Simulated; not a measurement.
# TiSn, PBE: a self-consistent calculation at fixed positions

Program: an electronic-structure code (development build), plane waves with its own PAW datasets. The system is an isolated atom, molecule or cluster in a periodic box.

## Input

Lengths are in Å, energies in eV and positions fractional. Keys for the starting density, mixing and convergence are left out.

```yaml
crystal:
  lattice:
    - [13.338944, 0.0, 0.0]
    - [0.0, 11.381543, 0.0]
    - [0.0, 0.0, 11.560282]
  atoms:
    - { symbol: Ti, position: [0.897518, 0.701008, 0.218915] }
    - { symbol: Sn, position: [0.688137, 0.641328, 0.000794] }
kpoints:
  mp_grid: { grid: [1, 1, 1], shift: [0.0, 0.0, 0.0] }
magnetization:
  spin_polarized: false
scf:
  occupations: { method: gaussian, width: 0.1345 }
  lower_state_search: "off"
hamiltonian:
  pseudopotentials: { kind: paw }
  xc: pbe
basis:
  ecutwfc: 420
```

## Result

- Free energy: -8515.1475 eV per cell, -4257.5738 eV per atom (its zero depends on the PAW datasets)
- Energy extrapolated to zero smearing: -8514.9826 eV per cell
- Valence electrons: 26
- k-points at the start of the run: 1
- Spin: not polarised

Electrons near each atom are the smooth valence density's integral over a sphere (radii in Å: Ti 1.40, Sn 1.40). The spheres may overlap, only waves up to 11 Å⁻¹ are summed, and the values aren't ionic charges.

| Atom | Electrons |
|---|---|
| Ti 1 | 10.34 |
| Sn 2 | 11.94 |

Long-wave Fourier components of the smooth valence density, as its integral over the cell times exp(-iG·r), in electrons:

| h k l | d, Å | Re | Im |
|---|---|---|---|
| 1 0 0 | 13.339 | 4.07 | 19.5 |
| 0 0 1 | 11.560 | 15.6 | -11.3 |
| 0 1 0 | 11.382 | -11.9 | 21.2 |
| 1 0 1 | 8.736 | 3.52 | 4.74 |
| 1 0 -1 | 8.736 | -9.72 | 21.8 |
| 1 1 0 | 8.658 | -15.2 | -4.98 |
| 1 -1 0 | 8.658 | 16.0 | -14.1 |
| 0 1 1 | 8.110 | 1.52 | 15.3 |
| 0 1 -1 | 8.110 | -18.9 | 8.66 |
| 1 1 1 | 6.930 | -1.81 | -1.08 |
| 1 1 -1 | 6.930 | -13.5 | -18.1 |
| 1 -1 1 | 6.930 | 2.73 | -9.10 |
| 1 -1 -1 | 6.930 | 22.2 | -2.05 |
| 2 0 0 | 6.670 | -5.92 | 1.55 |

This state isn't known to be the ground state.
